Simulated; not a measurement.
# ScMn4Al8, PBE: a self-consistent calculation at fixed positions

Program: an electronic-structure code (development build), plane waves with its own PAW datasets. The cell is strained, with displaced atoms. It was generated, and needn't be a real material.

## Input

Lengths are in Å, energies in eV and positions fractional. Keys for the starting density, mixing and convergence are left out.

```yaml
crystal:
  lattice:
    - [0.048611, 0.043942, 5.061565]
    - [4.251538, -4.218149, 2.534828]
    - [4.419548, 4.43477, -2.450591]
  atoms:
    - { symbol: Sc, position: [0.031047, 0.998532, 0.01018] }
    - { symbol: Mn, position: [0.479675, 0.991838, 0.495758] }
    - { symbol: Mn, position: [0.496887, 0.539725, 0.006836] }
    - { symbol: Mn, position: [0.936563, 0.006917, 0.476358] }
    - { symbol: Mn, position: [0.998991, 0.502973, 0.999785] }
    - { symbol: Al, position: [0.546154, 0.776882, 0.809194] }
    - { symbol: Al, position: [0.269809, 0.217932, 0.776789] }
    - { symbol: Al, position: [0.5293, 0.219908, 0.2065] }
    - { symbol: Al, position: [0.729614, 0.774454, 0.221445] }
    - { symbol: Al, position: [0.041386, 0.341795, 0.343351] }
    - { symbol: Al, position: [0.318228, 0.664588, 0.326156] }
    - { symbol: Al, position: [0.005062, 0.645605, 0.660136] }
    - { symbol: Al, position: [0.644097, 0.348283, 0.647054] }
kpoints:
  mp_grid: { grid: [4, 3, 3], shift: [0.5, 0.0, 0.5] }
magnetization:
  spin_polarized: false
scf:
  occupations: { method: fermi_dirac, width: 0.0144 }
  lower_state_search: "off"
hamiltonian:
  pseudopotentials: { kind: paw }
  xc: pbe
basis:
  ecutwfc: 420
```

## Result

- Free energy: -22033.7667 eV per cell, -1694.9051 eV per atom (its zero depends on the PAW datasets)
- Energy extrapolated to zero smearing: -22033.7632 eV per cell
- Valence electrons: 95
- k-points at the start of the run: 18
- Spin: not polarised

Electrons near each atom are the smooth valence density's integral over a sphere (radii in Å: Sc 1.40, Mn 1.40, Al 1.40). The spheres may overlap, only waves up to 11 Å⁻¹ are summed, and the values aren't ionic charges.

| Atom | Electrons |
|---|---|
| Sc 1 | 9.49 |
| Mn 2 | 14.85 |
| Mn 3 | 14.95 |
| Mn 4 | 14.90 |
| Mn 5 | 14.98 |
| Al 6 | 2.57 |
| Al 7 | 2.39 |
| Al 8 | 2.49 |
| Al 9 | 2.72 |
| Al 10 | 2.32 |
| Al 11 | 2.37 |
| Al 12 | 2.28 |
| Al 13 | 2.22 |

Long-wave Fourier components of the smooth valence density, as its integral over the cell times exp(-iG·r), in electrons:

| h k l | d, Å | Re | Im |
|---|---|---|---|
| 0 0 1 | 6.292 | 7.14 | -3.83 |
| 0 1 0 | 5.987 | 6.60 | 3.87 |
| 1 1 0 | 4.405 | 4.55 | -1.60 |
| 1 0 0 | 4.405 | 5.37 | 1.62 |
| 0 1 -1 | 4.344 | -39.7 | 5.99 |
| 1 1 -1 | 4.341 | 5.79 | -3.60 |
| 1 0 -1 | 4.334 | 6.44 | -3.20 |
| 0 1 1 | 4.331 | -39.1 | 1.40 |
| 1 0 1 | 3.156 | 7.22 | -5.20 |
| 1 1 1 | 3.154 | 7.05 | -7.94 |
| 0 0 2 | 3.146 | 45.6 | 2.03 |
| 1 1 -2 | 3.084 | 6.06 | -2.37 |
| 1 0 -2 | 3.080 | 5.94 | -1.29 |
| 1 2 0 | 3.053 | 7.18 | 4.06 |

This state isn't known to be the ground state.
